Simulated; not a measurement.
# S8Lu4Cd2, PBE: a self-consistent calculation at fixed positions

Program: an electronic-structure code (development build), plane waves with its own PAW datasets. The cell is strained, with displaced atoms. It was generated, and needn't be a real material.

## Input

Lengths are in Å, energies in eV and positions fractional. Keys for the starting density, mixing and convergence are left out.

```yaml
crystal:
  lattice:
    - [0.129785, 5.775634, 5.809127]
    - [5.503857, 0.162796, 5.776115]
    - [5.47133, 5.710096, 0.195323]
  atoms:
    - { symbol: S, position: [0.357172, 0.405221, 0.36362] }
    - { symbol: S, position: [0.360728, 0.87308, 0.900159] }
    - { symbol: S, position: [0.379345, 0.381386, 0.850287] }
    - { symbol: S, position: [0.856382, 0.425317, 0.863138] }
    - { symbol: S, position: [0.916636, 0.375298, 0.3605] }
    - { symbol: S, position: [0.89419, 0.866981, 0.859623] }
    - { symbol: S, position: [0.422187, 0.861551, 0.371462] }
    - { symbol: S, position: [0.848269, 0.892514, 0.406525] }
    - { symbol: Lu, position: [0.627964, 0.642534, 0.59915] }
    - { symbol: Lu, position: [0.186097, 0.614238, 0.588221] }
    - { symbol: Lu, position: [0.604153, 0.644421, 0.133074] }
    - { symbol: Lu, position: [0.606871, 0.112849, 0.621359] }
    - { symbol: Cd, position: [0.973108, 0.992879, 0.011433] }
    - { symbol: Cd, position: [0.251299, 0.282011, 0.215919] }
kpoints:
  mp_grid: { grid: [3, 3, 3], shift: [0.0, 0.0, 0.5] }
magnetization:
  spin_polarized: false
scf:
  occupations: { method: fermi_dirac }
  lower_state_search: "off"
hamiltonian:
  pseudopotentials: { kind: paw }
  xc: pbe
basis:
  ecutwfc: 420
```

## Result

- Free energy: -82674.3282 eV per cell, -5905.3092 eV per atom (its zero depends on the PAW datasets)
- Energy extrapolated to zero smearing: -82674.3278 eV per cell
- Valence electrons: 188
- k-points at the start of the run: 14
- Spin: not polarised

Electrons near each atom are the smooth valence density's integral over a sphere (radii in Å: S 1.32, Lu 1.40, Cd 1.40). The spheres may overlap, only waves up to 11 Å⁻¹ are summed, and the values aren't ionic charges.

| Atom | Electrons |
|---|---|
| S 1 | 5.48 |
| S 2 | 5.37 |
| S 3 | 5.49 |
| S 4 | 5.32 |
| S 5 | 5.49 |
| S 6 | 5.35 |
| S 7 | 5.52 |
| S 8 | 5.51 |
| Lu 9 | 22.83 |
| Lu 10 | 22.90 |
| Lu 11 | 22.83 |
| Lu 12 | 22.85 |
| Cd 13 | 18.75 |
| Cd 14 | 19.03 |

Long-wave Fourier components of the smooth valence density, as its integral over the cell times exp(-iG·r), in electrons:

| h k l | d, Å | Re | Im |
|---|---|---|---|
| 1 1 1 | 6.639 | -13.1 | -12.0 |
| 1 0 0 | 6.433 | -24.5 | 8.36 |
| 0 1 0 | 6.393 | -15.3 | 20.8 |
| 0 0 1 | 6.343 | -17.3 | 5.64 |
| 1 1 0 | 5.690 | -1.98 | 6.28 |
| 1 0 1 | 5.657 | 6.94 | -1.96 |
| 0 1 1 | 5.420 | 7.68 | 0.16 |
| 2 1 1 | 4.094 | 31.6 | 21.7 |
| 1 2 1 | 3.982 | 31.4 | -6.88 |
| 1 1 2 | 3.947 | 30.5 | 7.53 |
| 0 1 -1 | 3.934 | 28.7 | -11.8 |
| 1 -1 0 | 3.882 | 32.0 | 21.5 |
| 1 0 -1 | 3.869 | 33.7 | 4.33 |
| 2 2 1 | 3.486 | 35.4 | -36.0 |

This state isn't known to be the ground state.
